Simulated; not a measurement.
# Na2Pb2O6, PBE with spin-orbit coupling: a self-consistent calculation at fixed positions

Program: an electronic-structure code (development build), plane waves with its own PAW datasets. The cell is a known structure type with other elements put in, then strained and with its atoms displaced. It was generated, and needn't be a real material.

## Input

Lengths are in Å, energies in eV and positions fractional. Keys for the starting density, mixing and convergence are left out.

```yaml
crystal:
  lattice:
    - [2.672787, 4.473105, -0.024424]
    - [-2.754161, 4.520086, 0.047614]
    - [-0.045044, -2.984314, 5.54046]
  atoms:
    - { symbol: Na, position: [0.633509, 0.626071, 0.926145] }
    - { symbol: Na, position: [0.338861, 0.370495, 0.082511] }
    - { symbol: Pb, position: [0.834018, 0.838376, 0.531773] }
    - { symbol: Pb, position: [0.176943, 0.151218, 0.494753] }
    - { symbol: O, position: [0.828659, 0.025714, 0.288081] }
    - { symbol: O, position: [0.465539, 0.819083, 0.303634] }
    - { symbol: O, position: [0.048822, 0.435153, 0.289977] }
    - { symbol: O, position: [0.208395, 0.942272, 0.702027] }
    - { symbol: O, position: [0.571711, 0.197735, 0.707085] }
    - { symbol: O, position: [0.944644, 0.552963, 0.702247] }
kpoints:
  mp_grid: { grid: [4, 4, 3], shift: [0.0, 0.5, 0.5] }
magnetization:
  noncollinear: true
  spin_orbit: true
scf:
  occupations: { method: fermi_dirac }
hamiltonian:
  pseudopotentials: { kind: paw_fr }
  xc: pbe
basis:
  ecutwfc: 420
```

## Result

- Free energy: -30256.7972 eV per cell, -3025.6797 eV per atom (its zero depends on the PAW datasets)
- Energy extrapolated to zero smearing: -30256.6494 eV per cell
- Valence electrons: 82
- k-points at the start of the run: 24
- Spin: spinor wavefunctions, with every site's spin moment under 0.01 μB

Electrons near each atom are the smooth valence density's integral over a sphere (radii in Å: Na 1.40, Pb 1.40, O 0.95). The spheres may overlap, only waves up to 11 Å⁻¹ are summed, and the values aren't ionic charges.

| Atom | Electrons |
|---|---|
| Na 1 | 8.39 |
| Na 2 | 8.33 |
| Pb 3 | 13.12 |
| Pb 4 | 12.98 |
| O 5 | 5.65 |
| O 6 | 5.78 |
| O 7 | 5.61 |
| O 8 | 5.74 |
| O 9 | 5.74 |
| O 10 | 5.73 |

Long-wave Fourier components of the smooth valence density, as its integral over the cell times exp(-iG·r), in electrons:

| h k l | d, Å | Re | Im |
|---|---|---|---|
| 0 0 1 | 5.547 | -17.3 | 1.41 |
| 0 1 0 | 4.536 | 4.85 | 0.70 |
| 1 0 0 | 4.420 | 4.32 | -0.16 |
| 1 1 -1 | 4.335 | 5.73 | -1.05 |
| 1 0 -1 | 4.066 | -12.6 | 0.41 |
| 0 1 -1 | 4.037 | -16.6 | -0.84 |
| 1 1 0 | 3.963 | -15.6 | -0.83 |
| 0 1 1 | 3.149 | -21.3 | -0.60 |
| 1 0 1 | 3.058 | -18.9 | -0.46 |
| 1 1 -2 | 3.046 | -20.0 | -2.81 |
| 0 0 2 | 2.773 | -1.17 | -2.96 |
| 1 0 -2 | 2.724 | 5.79 | 0.85 |
| 1 -1 0 | 2.712 | 14.9 | 0.26 |
| 0 1 -2 | 2.681 | 6.19 | 0.73 |

A later search on this cell and these settings reached a state 4.8 meV per atom lower, so the state above isn't the ground state.
